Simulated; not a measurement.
# CsFeMo2O8, r2SCAN with spin-orbit coupling: a self-consistent calculation at fixed positions

Program: an electronic-structure code (development build), plane waves with its own PAW datasets. The cell is a known structure type with other elements put in, at an estimated volume. It was generated, and needn't be a real material.

## Input

Lengths are in Å, energies in eV and positions fractional. Keys for the starting density, mixing and convergence are left out.

```yaml
crystal:
  lattice:
    - [5.499881, 0.0, 0.0]
    - [-2.74994, 4.763039, 0.0]
    - [0.0, 0.0, 7.962987]
  atoms:
    - { symbol: Cs, position: [0.0, 0.0, 0.0] }
    - { symbol: Fe, position: [0.0, 0.0, 0.5] }
    - { symbol: Mo, position: [0.33333, 0.66667, 0.70401] }
    - { symbol: Mo, position: [0.66667, 0.33333, 0.29599] }
    - { symbol: O, position: [0.33333, 0.66667, 0.9182] }
    - { symbol: O, position: [0.66667, 0.33333, 0.0818] }
    - { symbol: O, position: [0.1585, 0.317, 0.6377] }
    - { symbol: O, position: [0.683, 0.8415, 0.6377] }
    - { symbol: O, position: [0.1585, 0.8415, 0.6377] }
    - { symbol: O, position: [0.317, 0.1585, 0.3623] }
    - { symbol: O, position: [0.8415, 0.683, 0.3623] }
    - { symbol: O, position: [0.8415, 0.1585, 0.3623] }
kpoints:
  mp_grid: { grid: [4, 4, 3], shift: [0.0, 0.0, 0.0] }
magnetization:
  noncollinear: true
  spin_orbit: true
scf:
  occupations: { method: fermi_dirac }
hamiltonian:
  pseudopotentials: { kind: paw_fr }
  xc: r2scan
basis:
  ecutwfc: 500
```

## Result

- Free energy: -24632.5526 eV per cell, -2052.7127 eV per atom (its zero depends on the PAW datasets)
- Energy extrapolated to zero smearing: -24632.4463 eV per cell
- Valence electrons: 101
- k-points at the start of the run: 9
- Spin: spinor wavefunctions, with every site's spin moment under 0.01 μB

Electrons near each atom are the smooth valence density's integral over a sphere (radii in Å: Cs 1.40, Fe 1.40, Mo 1.40, O 0.95). The spheres may overlap, only waves up to 11 Å⁻¹ are summed, and the values aren't ionic charges.

| Atom | Electrons |
|---|---|
| Cs 1 | 6.69 |
| Fe 2 | 17.21 |
| Mo 3 | 14.78 |
| Mo 4 | 14.78 |
| O 5 | 5.78 |
| O 6 | 5.78 |
| O 7 | 5.84 |
| O 8 | 5.84 |
| O 9 | 5.84 |
| O 10 | 5.84 |
| O 11 | 5.84 |
| O 12 | 5.84 |

Long-wave Fourier components of the smooth valence density, as its integral over the cell times exp(-iG·r), in electrons:

| h k l | d, Å | Re | Im |
|---|---|---|---|
| 0 0 1 | 7.963 | -27.0 | 0.00 |
| 0 1 0 | 4.763 | 10.6 | 0.00 |
| 1 0 0 | 4.763 | 10.6 | 0.00 |
| 1 -1 0 | 4.763 | 10.6 | 0.00 |
| 0 1 1 | 4.088 | -40.9 | 0.00 |
| 0 1 -1 | 4.088 | 11.9 | 0.00 |
| 1 0 1 | 4.088 | 11.9 | 0.00 |
| 1 0 -1 | 4.088 | -40.9 | 0.00 |
| 1 -1 1 | 4.088 | -40.9 | 0.00 |
| 1 -1 -1 | 4.088 | 11.9 | 0.00 |
| 0 0 2 | 3.982 | 2.16 | 0.00 |
| 0 1 2 | 3.055 | 24.8 | 0.00 |
| 0 1 -2 | 3.055 | 10.1 | 0.00 |
| 1 0 2 | 3.055 | 10.1 | 0.00 |

A later search on this cell and these settings reached a state 60 meV per atom lower, so the state above isn't the ground state.
